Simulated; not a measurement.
# BiC8Cr2Ag, r2SCAN: a self-consistent calculation at fixed positions

Program: an electronic-structure code (development build), plane waves with its own PAW datasets. The cell is a known structure type with other elements put in, at an estimated volume. It was generated, and needn't be a real material.

## Input

Lengths are in Å, energies in eV and positions fractional. Keys for the starting density, mixing and convergence are left out.

```yaml
crystal:
  lattice:
    - [0.0, 5.08845, 0.0]
    - [5.08845, 0.0, 0.0]
    - [2.544225, 2.544225, -5.933618]
  atoms:
    - { symbol: Bi, position: [0.5, 0.5, 0.0] }
    - { symbol: C, position: [0.2014, 0.3248, 0.8494] }
    - { symbol: C, position: [0.6752, 0.0508, 0.1506] }
    - { symbol: C, position: [0.9492, 0.8258, 0.8494] }
    - { symbol: C, position: [0.1742, 0.7986, 0.1506] }
    - { symbol: Cr, position: [0.0, 0.0, 0.0] }
    - { symbol: C, position: [0.7886, 0.4021, 0.6616] }
    - { symbol: C, position: [0.5979, 0.4502, 0.3384] }
    - { symbol: C, position: [0.5498, 0.9363, 0.6616] }
    - { symbol: C, position: [0.0637, 0.2114, 0.3384] }
    - { symbol: Ag, position: [0.25, 0.75, 0.5] }
    - { symbol: Cr, position: [0.75, 0.25, 0.5] }
kpoints:
  mp_grid: { grid: [4, 4, 3], shift: [0.5, 0.5, 0.5] }
magnetization:
  spin_polarized: false
scf:
  occupations: { method: gaussian, width: 0.0291 }
  lower_state_search: "off"
hamiltonian:
  pseudopotentials: { kind: paw }
  xc: r2scan
basis:
  ecutwfc: 500
```

## Result

- Free energy: -28760.1146 eV per cell, -2396.6762 eV per atom (its zero depends on the PAW datasets)
- Energy extrapolated to zero smearing: -28760.1136 eV per cell
- Valence electrons: 94
- k-points at the start of the run: 24
- Spin: not polarised

Electrons near each atom are the smooth valence density's integral over a sphere (radii in Å: Bi 1.40, C 1.06, Cr 1.40, Ag 1.40). The spheres may overlap, only waves up to 11 Å⁻¹ are summed, and the values aren't ionic charges.

| Atom | Electrons |
|---|---|
| Bi 1 | 12.78 |
| C 2 | 3.66 |
| C 3 | 3.65 |
| C 4 | 3.66 |
| C 5 | 3.65 |
| Cr 6 | 16.07 |
| C 7 | 3.70 |
| C 8 | 3.70 |
| C 9 | 3.70 |
| C 10 | 3.70 |
| Ag 11 | 17.89 |
| Cr 12 | 16.42 |

Long-wave Fourier components of the smooth valence density, as its integral over the cell times exp(-iG·r), in electrons:

| h k l | d, Å | Re | Im |
|---|---|---|---|
| 0 0 1 | 5.934 | -3.79 | 0.00 |
| 0 1 0 | 4.677 | 2.68 | 1.47 |
| 0 1 1 | 4.677 | 2.67 | -1.47 |
| 1 0 0 | 4.677 | 2.68 | -1.47 |
| 1 0 1 | 4.677 | 2.68 | 1.47 |
| 1 1 1 | 3.598 | -5.63 | 0.00 |
| 1 -1 0 | 3.598 | -5.62 | 0.00 |
| 0 1 2 | 3.123 | 5.05 | -0.29 |
| 0 1 -1 | 3.123 | 5.05 | 0.29 |
| 1 0 2 | 3.123 | 5.04 | 0.29 |
| 1 0 -1 | 3.123 | 5.05 | -0.29 |
| 1 1 0 | 3.077 | 40.5 | 0.03 |
| 1 1 2 | 3.077 | 40.5 | -0.03 |
| 1 -1 1 | 3.077 | 40.5 | 0.03 |

This state isn't known to be the ground state.
